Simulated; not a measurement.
# Sr2Si4, a composed functional: a self-consistent calculation at fixed positions

Program: an electronic-structure code (development build), plane waves with its own PAW datasets. The cell is strained, with displaced atoms. It was generated, and needn't be a real material.

## Input

Lengths are in Å, energies in eV and positions fractional. Keys for the starting density, mixing and convergence are left out.

```yaml
crystal:
  lattice:
    - [0.025993, 4.360606, 0.038817]
    - [4.350027, 0.025993, -0.031593]
    - [2.237379, 2.132641, -6.914758]
  atoms:
    - { symbol: Sr, position: [0.912153, 0.135105, 0.739482] }
    - { symbol: Sr, position: [0.056465, 0.844833, 0.273504] }
    - { symbol: Si, position: [0.513586, 0.260192, 0.447613] }
    - { symbol: Si, position: [0.337999, 0.510705, 0.940358] }
    - { symbol: Si, position: [0.434474, 0.746513, 0.564808] }
    - { symbol: Si, position: [0.612189, 0.46365, 0.071743] }
kpoints:
  mp_grid: { grid: [3, 3, 2], shift: [0, 0, 0] }
magnetization:
  spin_polarized: false
scf:
  occupations: { method: gaussian, width: 0.1173 }
hamiltonian:
  pseudopotentials: { kind: paw }
  xc:
    exchange: pbe
    correlation: pbe
    exx: [{ coeff: 0.153, omega: 1.05 }, { coeff: 0.114 }]
basis:
  ecutwfc: 420
```

## Result

The hybrid ran on the mesh above. Its free energy and density were then corrected to a 4×4×3 mesh, by adding the change that a PBE run showed between the two meshes.

- Free energy: -9632.9039 eV per cell, -1605.4840 eV per atom (its zero depends on the PAW datasets)
- Valence electrons: 36
- k-points at the start of the run: 10
- Spin: not polarised

Electrons near each atom are the smooth valence density's integral over a sphere (radii in Å: Sr 1.40, Si 1.40). The spheres may overlap, only waves up to 11 Å⁻¹ are summed, and the values aren't ionic charges.

| Atom | Electrons |
|---|---|
| Sr 1 | 8.15 |
| Sr 2 | 8.14 |
| Si 3 | 3.57 |
| Si 4 | 3.87 |
| Si 5 | 3.57 |
| Si 6 | 3.87 |

Long-wave Fourier components of the smooth valence density, as its integral over the cell times exp(-iG·r), in electrons:

| h k l | d, Å | Re | Im |
|---|---|---|---|
| 0 0 1 | 6.917 | -1.91 | 0.09 |
| 1 0 0 | 4.180 | 4.60 | 0.02 |
| 0 1 1 | 4.167 | 3.74 | 0.11 |
| 1 0 1 | 4.137 | -3.95 | -0.02 |
| 0 1 0 | 4.132 | 3.49 | 0.15 |
| 0 0 2 | 3.458 | -5.91 | 0.51 |
| 1 0 -1 | 3.197 | 2.99 | 0.42 |
| 0 1 2 | 3.187 | -8.02 | -0.04 |
| 0 1 -1 | 3.141 | -9.51 | -1.11 |
| 1 0 2 | 3.140 | -9.85 | -0.33 |
| 1 1 1 | 3.098 | 4.63 | 0.65 |
| 1 -1 0 | 3.061 | 2.75 | 0.07 |
| 1 1 0 | 2.830 | 9.38 | 1.64 |
| 1 1 2 | 2.825 | -8.82 | -0.68 |

This state isn't known to be the ground state.
